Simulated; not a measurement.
# Na4HgP2, r2SCAN: a self-consistent calculation at fixed positions

Program: an electronic-structure code (development build), plane waves with its own PAW datasets. The cell matches entry 7222946 of the Crystallography Open Database, at 1.012 times its volume per atom.

## Input

Lengths are in Å, energies in eV and positions fractional. Keys for the starting density, mixing and convergence are left out.

```yaml
crystal:
  lattice:
    - [5.027279, 0.0, 0.0]
    - [-2.51364, 4.353756, 0.0]
    - [0.0, -2.902501, 8.514984]
  atoms:
    - { symbol: Na, position: [0.2075, 0.415, 0.6225] }
    - { symbol: Na, position: [0.7925, 0.585, 0.3775] }
    - { symbol: Hg, position: [0.0, 0.0, 0.0] }
    - { symbol: P, position: [0.0933, 0.1866, 0.2799] }
    - { symbol: P, position: [0.9067, 0.8134, 0.7201] }
    - { symbol: Na, position: [0.4019, 0.8038, 0.2057] }
    - { symbol: Na, position: [0.5981, 0.1962, 0.7943] }
kpoints:
  mp_grid: { grid: [4, 5, 2], shift: [0.5, 0.5, 0.0] }
magnetization:
  spin_polarized: false
scf:
  occupations: { method: fermi_dirac, width: 0.0555 }
  lower_state_search: "off"
hamiltonian:
  pseudopotentials: { kind: paw }
  xc: r2scan
basis:
  ecutwfc: 500
```

## Result

- Free energy: -21303.9152 eV per cell, -3043.4165 eV per atom (its zero depends on the PAW datasets)
- Energy extrapolated to zero smearing: -21303.9152 eV per cell
- Valence electrons: 66
- k-points at the start of the run: 20
- Spin: not polarised

Electrons near each atom are the smooth valence density's integral over a sphere (radii in Å: Na 1.40, Hg 1.40, P 1.39). The spheres may overlap, only waves up to 11 Å⁻¹ are summed, and the values aren't ionic charges.

| Atom | Electrons |
|---|---|
| Na 1 | 8.25 |
| Na 2 | 8.25 |
| Hg 3 | 18.75 |
| P 4 | 4.47 |
| P 5 | 4.47 |
| Na 6 | 8.25 |
| Na 7 | 8.25 |

Long-wave Fourier components of the smooth valence density, as its integral over the cell times exp(-iG·r), in electrons:

| h k l | d, Å | Re | Im |
|---|---|---|---|
| 0 0 1 | 8.515 | 9.43 | 0.00 |
| 0 1 -1 | 4.292 | 12.8 | 0.00 |
| 1 -1 0 | 4.292 | 12.8 | 0.00 |
| 1 0 0 | 4.292 | 12.8 | 0.00 |
| 0 0 2 | 4.258 | -2.91 | 0.00 |
| 0 1 0 | 4.121 | 9.89 | 0.00 |
| 1 0 -1 | 4.121 | 9.89 | 0.00 |
| 1 -1 1 | 4.121 | 9.89 | 0.00 |
| 0 1 -2 | 3.597 | 6.42 | 0.00 |
| 1 -1 -1 | 3.597 | 6.42 | 0.00 |
| 1 0 1 | 3.597 | 6.42 | 0.00 |
| 0 1 1 | 3.314 | 36.3 | 0.00 |
| 1 0 -2 | 3.314 | 36.3 | 0.00 |
| 1 -1 2 | 3.314 | 36.3 | 0.00 |

This state isn't known to be the ground state.
